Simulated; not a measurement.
# Hg3, PBE: a self-consistent calculation at fixed positions

Program: an electronic-structure code (development build), plane waves with its own PAW datasets. The cell is a crystal's, with a point defect. It was generated, and needn't be a real material.

## Input

Lengths are in Å, energies in eV and positions fractional. Keys for the starting density, mixing and convergence are left out.

```yaml
crystal:
  lattice:
    - [4.658726, 0.003014, -0.017024]
    - [0.003014, 4.666755, 0.003213]
    - [-0.017024, 0.003213, 4.674283]
  atoms:
    - { symbol: Hg, position: [0.996518, 0.443371, 0.499305] }
    - { symbol: Hg, position: [0.512062, 0.01721, 0.484026] }
    - { symbol: Hg, position: [0.482545, 0.490508, 0.949641] }
kpoints:
  mp_grid: { grid: [4, 4, 4], shift: [0.5, 0.0, 0.0] }
magnetization:
  spin_polarized: false
scf:
  occupations: { method: fermi_dirac }
  lower_state_search: "off"
hamiltonian:
  pseudopotentials: { kind: paw }
  xc: pbe
basis:
  ecutwfc: 420
```

## Result

- Free energy: -41440.2225 eV per cell, -13813.4075 eV per atom (its zero depends on the PAW datasets)
- Energy extrapolated to zero smearing: -41440.2134 eV per cell
- Valence electrons: 60
- k-points at the start of the run: 32
- Spin: not polarised

Electrons near each atom are the smooth valence density's integral over a sphere (radii in Å: Hg 1.40). The spheres may overlap, only waves up to 11 Å⁻¹ are summed, and the values aren't ionic charges.

| Atom | Electrons |
|---|---|
| Hg 1 | 18.51 |
| Hg 2 | 18.49 |
| Hg 3 | 18.49 |

Long-wave Fourier components of the smooth valence density, as its integral over the cell times exp(-iG·r), in electrons:

| h k l | d, Å | Re | Im |
|---|---|---|---|
| 0 0 1 | 4.674 | -17.0 | 3.34 |
| 0 1 0 | 4.667 | -15.3 | -8.37 |
| 1 0 0 | 4.659 | -16.1 | -0.19 |
| 1 0 -1 | 3.312 | -13.4 | 0.16 |
| 0 1 1 | 3.305 | -13.4 | -0.09 |
| 0 1 -1 | 3.300 | -13.5 | 10.8 |
| 1 1 0 | 3.299 | -12.5 | -0.23 |
| 1 -1 0 | 3.295 | -12.7 | 4.65 |
| 1 0 1 | 3.288 | -12.2 | -5.57 |
| 1 -1 -1 | 2.701 | 33.1 | -7.55 |
| 1 1 -1 | 2.701 | 32.8 | -0.69 |
| 1 1 1 | 2.690 | 31.8 | 8.57 |
| 1 -1 1 | 2.685 | 32.5 | 1.87 |
| 0 0 2 | 2.337 | 27.0 | 7.74 |

This state isn't known to be the ground state.
